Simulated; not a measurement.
# Dy2Pd6B2, PBE +U: a self-consistent calculation at fixed positions

Program: an electronic-structure code (development build), plane waves with its own PAW datasets. The cell is strained, with displaced atoms. It was generated, and needn't be a real material.

## Input

Lengths are in Å, energies in eV and positions fractional. Keys for the starting density, mixing and convergence are left out.

```yaml
crystal:
  lattice:
    - [8.515649, 0.046731, -0.0162]
    - [0.023366, 4.212887, -0.006718]
    - [-0.0081, -0.006718, 4.250259]
  atoms:
    - { symbol: Dy, position: [0.003317, 0.000833, 0.006412], spin: 5.0 }
    - { symbol: Dy, position: [0.499413, 0.990677, 0.986257], spin: 5.0 }
    - { symbol: Pd, position: [0.006836, 0.512305, 0.505201], spin: 1.0 }
    - { symbol: Pd, position: [0.49555, 0.496785, 0.497534], spin: 1.0 }
    - { symbol: Pd, position: [0.244839, 0.006958, 0.504676], spin: 1.0 }
    - { symbol: Pd, position: [0.761379, 0.996908, 0.507992], spin: 1.0 }
    - { symbol: Pd, position: [0.247919, 0.509763, 0.005476], spin: 1.0 }
    - { symbol: Pd, position: [0.743995, 0.495864, 0.010028], spin: 1.0 }
    - { symbol: B, position: [0.255434, 0.489057, 0.49549], spin: 0.0 }
    - { symbol: B, position: [0.751457, 0.504337, 0.502497], spin: 0.0 }
kpoints:
  mp_grid: { grid: [2, 4, 4], shift: [0.5, 0.0, 0.5] }
magnetization:
  spin_polarized: true
scf:
  occupations: { method: fermi_dirac, width: 0.0183 }
hamiltonian:
  pseudopotentials: { kind: paw }
  xc: pbe
  hubbard:
    projectors: atomic
    sites: [{ species: Dy, l: f, u: 7.72, j: 0.49 }]
basis:
  ecutwfc: 420
```

## Result

- Free energy: -63364.4388 eV per cell, -6336.4439 eV per atom (its zero depends on the PAW datasets)
- Energy extrapolated to zero smearing: -63364.4356 eV per cell
- Valence electrons: 154
- k-points at the start of the run: 16
- Spin: collinear
- Total spin moment of the cell: about 10.5 μB

Electrons near each atom are the smooth valence density's integral over a sphere (radii in Å: Dy 1.40, Pd 1.40, B 1.15). The spheres may overlap, only waves up to 11 Å⁻¹ are summed, and the values aren't ionic charges. The spin moments are the program's own, from other spheres that don't overlap.

| Atom | Electrons | Spin moment, μB |
|---|---|---|
| Dy 1 | 17.76 | 5.05 |
| Dy 2 | 17.71 | 5.05 |
| Pd 3 | 17.54 | 0.02 |
| Pd 4 | 17.56 | 0.01 |
| Pd 5 | 17.59 | 0.00 |
| Pd 6 | 17.55 | 0.01 |
| Pd 7 | 17.56 | 0.01 |
| Pd 8 | 17.53 | 0.01 |
| B 9 | 3.30 | 0.02 |
| B 10 | 3.15 | 0.02 |

Long-wave Fourier components of the smooth valence density, as its integral over the cell times exp(-iG·r), in electrons:

| h k l | d, Å | Re | Im |
|---|---|---|---|
| 1 0 0 | 8.515 | 1.27 | -1.70 |
| 2 0 0 | 4.258 | -2.06 | -1.12 |
| 0 0 1 | 4.250 | -2.26 | 0.67 |
| 0 1 0 | 4.213 | -2.14 | 1.71 |
| 1 0 -1 | 3.809 | -1.68 | 1.71 |
| 1 0 1 | 3.797 | -1.62 | -0.46 |
| 1 1 0 | 3.792 | 2.07 | 1.02 |
| 1 -1 0 | 3.759 | 1.70 | 0.14 |
| 2 0 -1 | 3.014 | 4.26 | -3.33 |
| 2 1 0 | 3.011 | 4.43 | 3.17 |
| 2 0 1 | 3.002 | 4.02 | -1.29 |
| 0 1 -1 | 2.997 | 4.28 | -1.70 |
| 0 1 1 | 2.987 | 4.12 | 3.22 |
| 2 -1 0 | 2.978 | 4.34 | 0.62 |

This state isn't known to be the ground state. An open f shell has many self-consistent states, and a run often ends in a higher one.
